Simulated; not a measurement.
# NaBiF3, a composed functional: a self-consistent calculation at fixed positions

Program: an electronic-structure code (development build), plane waves with its own PAW datasets. The cell is a known structure type with other elements put in, at an estimated volume, with no exact symmetry. It was generated, and needn't be a real material.

## Input

Lengths are in Å, energies in eV and positions fractional. Keys for the starting density, mixing and convergence are left out.

```yaml
crystal:
  lattice:
    - [4.01608196, 0.00758947, -0.06699236]
    - [0.00758947, 3.98441024, 0.02260605]
    - [-0.06699236, 0.02260605, 3.94330305]
  atoms:
    - { symbol: Na, position: [0.497154, 0.484716, 0.494701] }
    - { symbol: Bi, position: [0.985509, 0.056333, 0.042402] }
    - { symbol: F, position: [0.543241, 0.978601, 0.015304] }
    - { symbol: F, position: [0.977666, 0.521875, 0.971591] }
    - { symbol: F, position: [0.016704, 0.011241, 0.538924] }
kpoints:
  mp_grid: { grid: [5, 5, 5], shift: [0.0, 0.0, 0.0] }
magnetization:
  spin_polarized: false
scf:
  occupations: { method: tetrahedron }
  lower_state_search: "off"
hamiltonian:
  pseudopotentials: { kind: paw }
  xc:
    exchange: { pbe: { weight: 1.0, kappa: 0.941, mu: 0.2694 } }
    correlation: pbesol
basis:
  ecutwfc: 420
```

## Result

- Free energy: -16437.7933 eV per cell, -3287.5587 eV per atom (its zero depends on the PAW datasets)
- Valence electrons: 45
- k-points at the start of the run: 63
- Spin: not polarised

Electrons near each atom are the smooth valence density's integral over a sphere (radii in Å: Na 1.40, Bi 1.40, F 0.96). The spheres may overlap, only waves up to 11 Å⁻¹ are summed, and the values aren't ionic charges.

| Atom | Electrons |
|---|---|
| Na 1 | 8.38 |
| Bi 2 | 14.02 |
| F 3 | 6.94 |
| F 4 | 6.92 |
| F 5 | 6.92 |

Long-wave Fourier components of the smooth valence density, as its integral over the cell times exp(-iG·r), in electrons:

| h k l | d, Å | Re | Im |
|---|---|---|---|
| 1 0 0 | 4.014 | 8.88 | 2.55 |
| 0 1 0 | 3.984 | 8.12 | -2.95 |
| 0 0 1 | 3.941 | 8.39 | -0.94 |
| 1 0 -1 | 2.861 | 8.37 | 2.45 |
| 1 1 0 | 2.834 | 8.26 | -1.48 |
| 1 -1 0 | 2.822 | 8.52 | 3.04 |
| 0 1 1 | 2.818 | 7.38 | -1.84 |
| 0 1 -1 | 2.786 | 8.67 | 1.72 |
| 1 0 1 | 2.766 | 8.66 | 4.29 |
| 1 -1 -1 | 2.330 | -15.0 | 4.40 |
| 1 1 -1 | 2.318 | -13.9 | 0.20 |
| 1 1 1 | 2.284 | -14.0 | -1.64 |
| 1 -1 1 | 2.261 | -12.7 | 2.60 |
| 2 0 0 | 2.007 | 21.2 | -0.90 |

This state isn't known to be the ground state.
